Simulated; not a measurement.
# O4Na2Nb2, PBE: a self-consistent calculation at fixed positions

Program: an electronic-structure code (development build), plane waves with its own PAW datasets. The cell is a known structure type with other elements put in, then strained and with its atoms displaced. It was generated, and needn't be a real material.

## Input

Lengths are in Å, energies in eV and positions fractional. Keys for the starting density, mixing and convergence are left out.

```yaml
crystal:
  lattice:
    - [2.834472, -0.064346, -0.01323]
    - [-0.142647, 6.765648, 0.166647]
    - [-0.022143, 0.125813, 4.847771]
  atoms:
    - { symbol: O, position: [0.239158, 0.163125, 0.734254] }
    - { symbol: O, position: [0.715376, 0.82613, 0.256503] }
    - { symbol: Na, position: [0.268914, 0.131877, 0.221381] }
    - { symbol: Na, position: [0.766883, 0.856947, 0.768663] }
    - { symbol: O, position: [0.264566, 0.578792, 0.746913] }
    - { symbol: O, position: [0.762193, 0.418157, 0.282551] }
    - { symbol: Nb, position: [0.27207, 0.63474, 0.265606] }
    - { symbol: Nb, position: [0.77814, 0.369685, 0.744062] }
kpoints:
  mp_grid: { grid: [6, 3, 4], shift: [0.5, 0.5, 0.5] }
magnetization:
  spin_polarized: false
scf:
  occupations: { method: fermi_dirac }
  lower_state_search: "off"
hamiltonian:
  pseudopotentials: { kind: paw }
  xc: pbe
basis:
  ecutwfc: 420
```

## Result

- Free energy: -14349.5971 eV per cell, -1793.6996 eV per atom (its zero depends on the PAW datasets)
- Energy extrapolated to zero smearing: -14349.5387 eV per cell
- Valence electrons: 68
- k-points at the start of the run: 36
- Spin: not polarised

Electrons near each atom are the smooth valence density's integral over a sphere (radii in Å: O 0.95, Na 1.40, Nb 1.40). The spheres may overlap, only waves up to 11 Å⁻¹ are summed, and the values aren't ionic charges.

| Atom | Electrons |
|---|---|
| O 1 | 5.78 |
| O 2 | 5.89 |
| Na 3 | 8.46 |
| Na 4 | 8.49 |
| O 5 | 5.80 |
| O 6 | 5.78 |
| Nb 7 | 12.35 |
| Nb 8 | 12.08 |

Long-wave Fourier components of the smooth valence density, as the integral over the cell of the density times exp(-iG·r), in electrons:

| h k l | d, Å | Re | Im |
|---|---|---|---|
| 0 1 0 | 6.754 | -8.68 | 0.66 |
| 0 0 1 | 4.843 | -1.01 | 0.24 |
| 0 1 1 | 4.033 | 8.77 | -0.34 |
| 0 1 -1 | 3.845 | -2.78 | 0.38 |
| 0 2 0 | 3.377 | -3.51 | -0.40 |
| 0 2 1 | 2.838 | -11.0 | -0.32 |
| 1 0 0 | 2.832 | -0.56 | -0.16 |
| 0 2 -1 | 2.707 | 9.80 | -0.61 |
| 1 -1 0 | 2.654 | 3.71 | 0.96 |
| 1 1 0 | 2.572 | -4.72 | -2.21 |
| 1 0 -1 | 2.453 | 7.16 | -4.03 |
| 1 0 1 | 2.437 | -7.24 | 2.93 |
| 0 0 2 | 2.421 | -36.7 | 0.84 |
| 1 -1 -1 | 2.354 | 5.20 | -1.29 |

This state isn't known to be the ground state.
